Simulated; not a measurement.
# CaAs, r2SCAN: a self-consistent calculation at fixed positions

Program: an electronic-structure code (development build), plane waves with its own PAW datasets. The cell is a known structure type with other elements put in, at an estimated volume. It was generated, and needn't be a real material.

## Input

Lengths are in Å, energies in eV and positions fractional. Keys for the starting density, mixing and convergence are left out.

```yaml
crystal:
  lattice:
    - [0.0, 2.856028, 2.856028]
    - [2.856028, 0.0, 2.856028]
    - [2.856028, 2.856028, 0.0]
  atoms:
    - { symbol: Ca, position: [0.5, 0.5, 0.5] }
    - { symbol: As, position: [0.0, 0.0, 0.0] }
kpoints:
  mp_grid: { grid: [6, 6, 6], shift: [0.0, 0.0, 0.0] }
magnetization:
  spin_polarized: false
scf:
  occupations: { method: fermi_dirac }
  lower_state_search: "off"
hamiltonian:
  pseudopotentials: { kind: paw }
  xc: r2scan
basis:
  ecutwfc: 500
```

## Result

- Free energy: -6687.9524 eV per cell, -3343.9762 eV per atom (its zero depends on the PAW datasets)
- Energy extrapolated to zero smearing: -6687.9127 eV per cell
- Valence electrons: 25
- k-points at the start of the run: 16
- Spin: not polarised

Electrons near each atom are the smooth valence density's integral over a sphere (radii in Å: Ca 1.40, As 1.40). The spheres may overlap, only waves up to 11 Å⁻¹ are summed, and the values aren't ionic charges.

| Atom | Electrons |
|---|---|
| Ca 1 | 8.56 |
| As 2 | 14.14 |

Long-wave Fourier components of the smooth valence density, as the integral over the cell of the density times exp(-iG·r), in electrons:

| h k l | d, Å | Re | Im |
|---|---|---|---|
| 0 1 0 | 3.298 | 4.67 | 0.00 |
| 1 0 0 | 3.298 | 4.67 | 0.00 |
| 0 0 1 | 3.298 | 4.67 | 0.00 |
| 1 1 1 | 3.298 | 4.67 | 0.00 |
| 0 1 1 | 2.856 | 15.1 | 0.00 |
| 1 0 1 | 2.856 | 15.1 | 0.00 |
| 1 1 0 | 2.856 | 15.1 | 0.00 |
| 0 1 -1 | 2.019 | 10.8 | 0.00 |
| 1 0 -1 | 2.019 | 10.8 | 0.00 |
| 1 1 2 | 2.019 | 10.8 | 0.00 |
| 1 2 1 | 2.019 | 10.8 | 0.00 |
| 1 -1 0 | 2.019 | 10.8 | 0.00 |
| 2 1 1 | 2.019 | 10.8 | 0.00 |
| 0 2 1 | 1.722 | 3.23 | 0.00 |

This state isn't known to be the ground state.
